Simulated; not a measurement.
# Au4Y6, a composed functional: a self-consistent calculation at fixed positions

Program: an electronic-structure code (development build), plane waves with its own PAW datasets. The cell matches entry 2018283 of the Crystallography Open Database, at 0.995 times its volume per atom.

## Input

Lengths are in Å, energies in eV and positions fractional. Keys for the starting density, mixing and convergence are left out.

```yaml
crystal:
  lattice:
    - [8.04595716, 0.0, 0.0]
    - [0.0, 8.04595716, 0.0]
    - [0.0, 0.0, 3.90067684]
  atoms:
    - { symbol: Au, position: [0.63399, 0.13399, 0.0] }
    - { symbol: Au, position: [0.86601, 0.63399, 0.0] }
    - { symbol: Au, position: [0.36601, 0.86601, 0.0] }
    - { symbol: Au, position: [0.13399, 0.36601, 0.0] }
    - { symbol: "Y", position: [0.0, 0.0, 0.0] }
    - { symbol: "Y", position: [0.5, 0.5, 0.0] }
    - { symbol: "Y", position: [0.16226, 0.66226, 0.5] }
    - { symbol: "Y", position: [0.33774, 0.16226, 0.5] }
    - { symbol: "Y", position: [0.83774, 0.33774, 0.5] }
    - { symbol: "Y", position: [0.66226, 0.83774, 0.5] }
kpoints:
  mp_grid: { grid: [3, 3, 5], shift: [0.0, 0.0, 0.5] }
magnetization:
  spin_polarized: false
scf:
  occupations: { method: fermi_dirac, width: 0.1366 }
  lower_state_search: "off"
hamiltonian:
  pseudopotentials: { kind: paw }
  xc: { exchange: { rpw86: 0.72, slater: 0.28 }, correlation: pbesol }
basis:
  ecutwfc: 420
```

## Result

- Free energy: -75530.0880 eV per cell, -7553.0088 eV per atom (its zero depends on the PAW datasets)
- Energy extrapolated to zero smearing: -75529.7266 eV per cell
- Valence electrons: 142
- k-points at the start of the run: 9
- Spin: not polarised

Electrons near each atom are the smooth valence density's integral over a sphere (radii in Å: Au 1.40, Y 1.40). The spheres may overlap, only waves up to 11 Å⁻¹ are summed, and the values aren't ionic charges.

| Atom | Electrons |
|---|---|
| Au 1 | 17.93 |
| Au 2 | 17.93 |
| Au 3 | 17.93 |
| Au 4 | 17.93 |
| Y 5 | 8.86 |
| Y 6 | 8.86 |
| Y 7 | 8.85 |
| Y 8 | 8.85 |
| Y 9 | 8.85 |
| Y 10 | 8.85 |

Long-wave Fourier components of the smooth valence density, as its integral over the cell times exp(-iG·r), in electrons:

| h k l | d, Å | Re | Im |
|---|---|---|---|
| 1 1 0 | 5.689 | -21.5 | 0.00 |
| 1 -1 0 | 5.689 | -21.5 | 0.00 |
| 0 2 0 | 4.023 | -5.27 | 0.00 |
| 2 0 0 | 4.023 | -5.27 | 0.00 |
| 0 0 1 | 3.901 | 43.1 | 0.00 |
| 1 2 0 | 3.598 | 20.8 | 0.00 |
| 1 -2 0 | 3.598 | -20.8 | 0.00 |
| 2 1 0 | 3.598 | -20.8 | 0.00 |
| 2 -1 0 | 3.598 | 20.8 | 0.00 |
| 1 1 1 | 3.217 | -4.61 | 0.00 |
| 1 1 -1 | 3.217 | -4.61 | 0.00 |
| 1 -1 1 | 3.217 | -4.61 | 0.00 |
| 1 -1 -1 | 3.217 | -4.61 | 0.00 |
| 2 2 0 | 2.845 | 14.2 | 0.00 |

This state isn't known to be the ground state.
